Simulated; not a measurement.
# Y2Sb2Ni2, a composed functional: a self-consistent calculation at fixed positions

Program: an electronic-structure code (development build), plane waves with its own PAW datasets. The cell is strained, with displaced atoms. It was generated, and needn't be a real material.

## Input

Lengths are in Å, energies in eV and positions fractional. Keys for the starting density, mixing and convergence are left out.

```yaml
crystal:
  lattice:
    - [-3.052752, 6.42522, 3.272218]
    - [3.147222, 0.07555, 3.215589]
    - [3.137678, 3.212527, 0.085093]
  atoms:
    - { symbol: "Y", position: [0.248667, 0.769564, 0.414376], spin: 0.0 }
    - { symbol: "Y", position: [0.757988, 0.278131, 0.489279], spin: 0.0 }
    - { symbol: Sb, position: [0.013701, 0.042594, 0.984242], spin: 0.0 }
    - { symbol: Sb, position: [0.476497, 0.539978, 0.99427], spin: 0.0 }
    - { symbol: Ni, position: [0.130759, 0.33881, 0.228798], spin: 2.0 }
    - { symbol: Ni, position: [0.641448, 0.849206, 0.249236], spin: 2.0 }
kpoints:
  mp_grid: { grid: [2, 3, 3], shift: [0, 0, 0] }
magnetization:
  spin_polarized: true
scf:
  occupations: { method: methfessel_paxton, width: 0.0564 }
hamiltonian:
  pseudopotentials: { kind: paw }
  xc: { preset: r2scan0, exx: 0.167 }
basis:
  ecutwfc: 500
```

## Result

The hybrid ran on the mesh above. Its free energy and density were then corrected to a 3×5×5 mesh, by adding the change that an r2SCAN run showed between the two meshes.

- Free energy: -32408.5743 eV per cell, -5401.4290 eV per atom (its zero depends on the PAW datasets)
- Valence electrons: 88
- k-points at the start of the run: 10
- Spin: collinear
- Total spin moment of the cell: about 0.1 μB

Electrons near each atom are the smooth valence density's integral over a sphere (radii in Å: Y 1.40, Sb 1.40, Ni 1.38). The spheres may overlap, only waves up to 11 Å⁻¹ are summed, and the values aren't ionic charges. The spin moments are the program's own, from other spheres that don't overlap.

| Atom | Electrons | Spin moment, μB |
|---|---|---|
| Y 1 | 9.05 | 0.00 |
| Y 2 | 8.93 | 0.00 |
| Sb 3 | 13.35 | 0.00 |
| Sb 4 | 13.34 | 0.00 |
| Ni 5 | 18.02 | 0.04 |
| Ni 6 | 17.78 | 0.04 |

Long-wave Fourier components of the smooth valence density, as the integral over the cell of the density times exp(-iG·r), in electrons:

| h k l | d, Å | Re | Im |
|---|---|---|---|
| 1 0 0 | 7.322 | 1.50 | -2.42 |
| 0 1 1 | 3.818 | 2.07 | -1.53 |
| 0 1 0 | 3.813 | 0.43 | -0.63 |
| 1 0 1 | 3.810 | -1.11 | -4.85 |
| 1 1 1 | 3.735 | 2.45 | 24.3 |
| 2 0 0 | 3.661 | 3.12 | -27.8 |
| 1 -1 0 | 3.620 | 14.8 | 32.9 |
| 0 0 1 | 3.605 | 10.7 | -31.9 |
| 2 0 1 | 3.192 | 0.60 | 7.13 |
| 1 1 0 | 3.185 | 1.16 | -9.65 |
| 1 -1 -1 | 3.118 | 1.82 | 11.3 |
| 2 1 1 | 2.987 | -7.36 | -1.27 |
| 2 -1 0 | 2.873 | 0.51 | -2.78 |
| 1 0 -1 | 2.860 | 2.37 | -3.77 |

This state isn't known to be the ground state. The atoms' spin moments are those before the correction to the finer mesh.
